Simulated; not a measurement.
# BH3, r2SCAN: a self-consistent calculation at fixed positions

Program: an electronic-structure code (development build), plane waves with its own PAW datasets. The system is an isolated atom, molecule or cluster in a periodic box.

## Input

Lengths are in Å, energies in eV and positions fractional. Keys for the starting density, mixing and convergence are left out.

```yaml
crystal:
  lattice:
    - [10.239046, 0.0, 0.0]
    - [0.0, 10.870515, 0.0]
    - [0.0, 0.0, 10.499855]
  atoms:
    - { symbol: B, position: [0.511019978, 0.495019821, 0.490620138] }
    - { symbol: H, position: [0.532135253, 0.412478798, 0.427039903] }
    - { symbol: H, position: [0.43791745, 0.485716016, 0.572960097] }
    - { symbol: H, position: [0.56208255, 0.587521202, 0.471440484] }
kpoints:
  mp_grid: { grid: [1, 1, 1], shift: [0.0, 0.0, 0.0] }
magnetization:
  spin_polarized: false
scf:
  occupations: { method: cold, width: 0.1841 }
  lower_state_search: "off"
hamiltonian:
  pseudopotentials: { kind: paw }
  xc: r2scan
basis:
  ecutwfc: 500
```

## Result

- Free energy: -203.3668 eV per cell, -50.8417 eV per atom (its zero depends on the PAW datasets)
- Energy extrapolated to zero smearing: -203.3668 eV per cell
- Valence electrons: 6
- k-points at the start of the run: 1
- Spin: not polarised

Electrons near each atom are the smooth valence density's integral over a sphere (radii in Å: B 1.15, H 0.66). The spheres may overlap, only waves up to 11 Å⁻¹ are summed, and the values aren't ionic charges.

| Atom | Electrons |
|---|---|
| B 1 | 3.29 |
| H 2 | 0.85 |
| H 3 | 0.84 |
| H 4 | 0.83 |

Long-wave Fourier components of the smooth valence density, as its integral over the cell times exp(-iG·r), in electrons:

| h k l | d, Å | Re | Im |
|---|---|---|---|
| 0 1 0 | 10.870 | -5.41 | -0.17 |
| 0 0 1 | 10.500 | -5.48 | -0.34 |
| 1 0 0 | 10.239 | -5.53 | 0.39 |
| 0 1 1 | 7.552 | 4.83 | 0.35 |
| 0 1 -1 | 7.552 | 5.07 | -0.12 |
| 1 1 0 | 7.453 | 4.85 | -0.10 |
| 1 -1 0 | 7.453 | 5.14 | -0.48 |
| 1 0 1 | 7.331 | 5.44 | -0.05 |
| 1 0 -1 | 7.331 | 4.68 | -0.70 |
| 1 1 1 | 6.078 | -4.66 | -0.10 |
| 1 1 -1 | 6.078 | -4.21 | 0.41 |
| 1 -1 1 | 6.078 | -5.18 | 0.21 |
| 1 -1 -1 | 6.078 | -4.25 | 0.62 |
| 0 2 0 | 5.435 | 3.94 | 0.30 |

This state isn't known to be the ground state.
